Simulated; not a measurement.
# Rb4N2, r2SCAN: a self-consistent calculation at fixed positions

Program: an electronic-structure code (development build), plane waves with its own PAW datasets. The cell is a known structure type with other elements put in, then strained and with its atoms displaced. It was generated, and needn't be a real material.

## Input

Lengths are in Å, energies in eV and positions fractional. Keys for the starting density, mixing and convergence are left out.

```yaml
crystal:
  lattice:
    - [3.53788, 4.407273, 0.030147]
    - [3.46552, -4.348104, 0.018161]
    - [-0.047995, -0.009738, -6.959575]
  atoms:
    - { symbol: Rb, position: [0.373429, 0.619929, 0.745204] }
    - { symbol: Rb, position: [0.634945, 0.377633, 0.247654] }
    - { symbol: "N", position: [0.013535, 0.997075, 0.010404] }
    - { symbol: "N", position: [0.013933, 0.005967, 0.508689] }
    - { symbol: Rb, position: [0.806268, 0.21617, 0.749206] }
    - { symbol: Rb, position: [0.202219, 0.834229, 0.258068] }
kpoints:
  mp_grid: { grid: [3, 4, 3], shift: [0.0, 0.0, 0.5] }
magnetization:
  spin_polarized: false
scf:
  occupations: { method: fermi_dirac }
  lower_state_search: "off"
hamiltonian:
  pseudopotentials: { kind: paw }
  xc: r2scan
basis:
  ecutwfc: 500
```

## Result

- Free energy: -13873.9847 eV per cell, -2312.3308 eV per atom (its zero depends on the PAW datasets)
- Energy extrapolated to zero smearing: -13873.8475 eV per cell
- Valence electrons: 46
- k-points at the start of the run: 19
- Spin: not polarised

Electrons near each atom are the smooth valence density's integral over a sphere (radii in Å: Rb 1.40, N 1.02). The spheres may overlap, only waves up to 11 Å⁻¹ are summed, and the values aren't ionic charges.

| Atom | Electrons |
|---|---|
| Rb 1 | 7.44 |
| Rb 2 | 7.44 |
| N 3 | 4.41 |
| N 4 | 4.42 |
| Rb 5 | 7.56 |
| Rb 6 | 7.66 |

Long-wave Fourier components of the smooth valence density, as its integral over the cell times exp(-iG·r), in electrons:

| h k l | d, Å | Re | Im |
|---|---|---|---|
| 0 0 1 | 6.959 | -0.53 | -0.05 |
| 1 0 0 | 5.513 | 4.88 | -0.74 |
| 0 1 0 | 5.424 | 4.84 | -0.91 |
| 1 -1 0 | 4.377 | -0.28 | -1.88 |
| 1 0 -1 | 4.348 | 2.60 | 0.43 |
| 0 1 -1 | 4.297 | -2.91 | 1.67 |
| 1 0 1 | 4.295 | -2.65 | 0.53 |
| 0 1 1 | 4.260 | 2.70 | -2.00 |
| 1 -1 -1 | 3.709 | 17.0 | 0.24 |
| 1 -1 1 | 3.701 | -16.6 | -0.80 |
| 1 1 0 | 3.501 | 27.2 | -2.76 |
| 0 0 2 | 3.479 | -11.8 | -0.92 |
| 1 1 -1 | 3.145 | 0.60 | 0.20 |
| 1 1 1 | 3.110 | -1.20 | 0.29 |

This state isn't known to be the ground state.
